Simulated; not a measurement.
# EuF2, HSE06: a self-consistent calculation at fixed positions

Program: an electronic-structure code (development build), plane waves with its own PAW datasets. The cell is strained, with displaced atoms. It was generated, and needn't be a real material.

## Input

Lengths are in Å, energies in eV and positions fractional. Keys for the starting density, mixing and convergence are left out.

```yaml
crystal:
  lattice:
    - [0.157799, 2.987854, 2.877341]
    - [2.947926, 0.191708, 2.843432]
    - [3.031544, 3.037563, 0.10809]
  atoms:
    - { symbol: Eu, position: [0.039932, 0.011989, 0.892969], spin: 7.0 }
    - { symbol: F, position: [0.193474, 0.325284, 0.235578], spin: 0.0 }
    - { symbol: F, position: [0.797281, 0.788244, 0.680578], spin: 0.0 }
kpoints:
  mp_grid: { grid: [6, 6, 5], shift: [0, 0, 0] }
magnetization:
  spin_polarized: true
scf:
  occupations: { method: fermi_dirac, width: 0.1029 }
hamiltonian:
  pseudopotentials: { kind: paw }
  xc: hse06
basis:
  ecutwfc: 420
```

## Result

- Free energy: -10390.6288 eV per cell, -3463.5429 eV per atom (its zero depends on the PAW datasets)
- Energy extrapolated to zero smearing: -10390.6288 eV per cell
- Valence electrons: 31
- k-points at the start of the run: 92
- Spin: collinear
- Total spin moment of the cell: about 7.0 μB

Electrons near each atom are the smooth valence density's integral over a sphere (radii in Å: Eu 1.40, F 0.96). The spheres may overlap, only waves up to 11 Å⁻¹ are summed, and the values aren't ionic charges. The spin moments are the program's own, from other spheres that don't overlap.

| Atom | Electrons | Spin moment, μB |
|---|---|---|
| Eu 1 | 14.99 | 6.64 |
| F 2 | 6.81 | -0.01 |
| F 3 | 6.77 | 0.00 |

Long-wave Fourier components of the smooth valence density, as its integral over the cell times exp(-iG·r), in electrons:

| h k l | d, Å | Re | Im |
|---|---|---|---|
| 1 1 1 | 3.495 | 10.1 | 3.77 |
| 0 0 1 | 3.323 | 6.49 | 6.15 |
| 1 0 0 | 3.255 | 14.0 | -2.50 |
| 0 1 0 | 3.203 | 9.18 | -0.33 |
| 1 0 1 | 2.907 | -1.60 | 0.81 |
| 0 1 1 | 2.903 | -2.49 | 6.39 |
| 1 1 0 | 2.803 | -1.12 | 0.39 |
| 1 1 2 | 2.143 | 12.0 | 7.49 |
| 2 1 1 | 2.068 | 14.2 | 0.34 |
| 1 2 1 | 2.040 | 13.6 | -1.68 |
| 1 0 -1 | 1.994 | 10.5 | -6.48 |
| 1 -1 0 | 1.975 | 12.5 | 1.66 |
| 0 1 -1 | 1.971 | 10.8 | -8.64 |
| 2 1 2 | 1.817 | 5.03 | 3.86 |

This state isn't known to be the ground state.
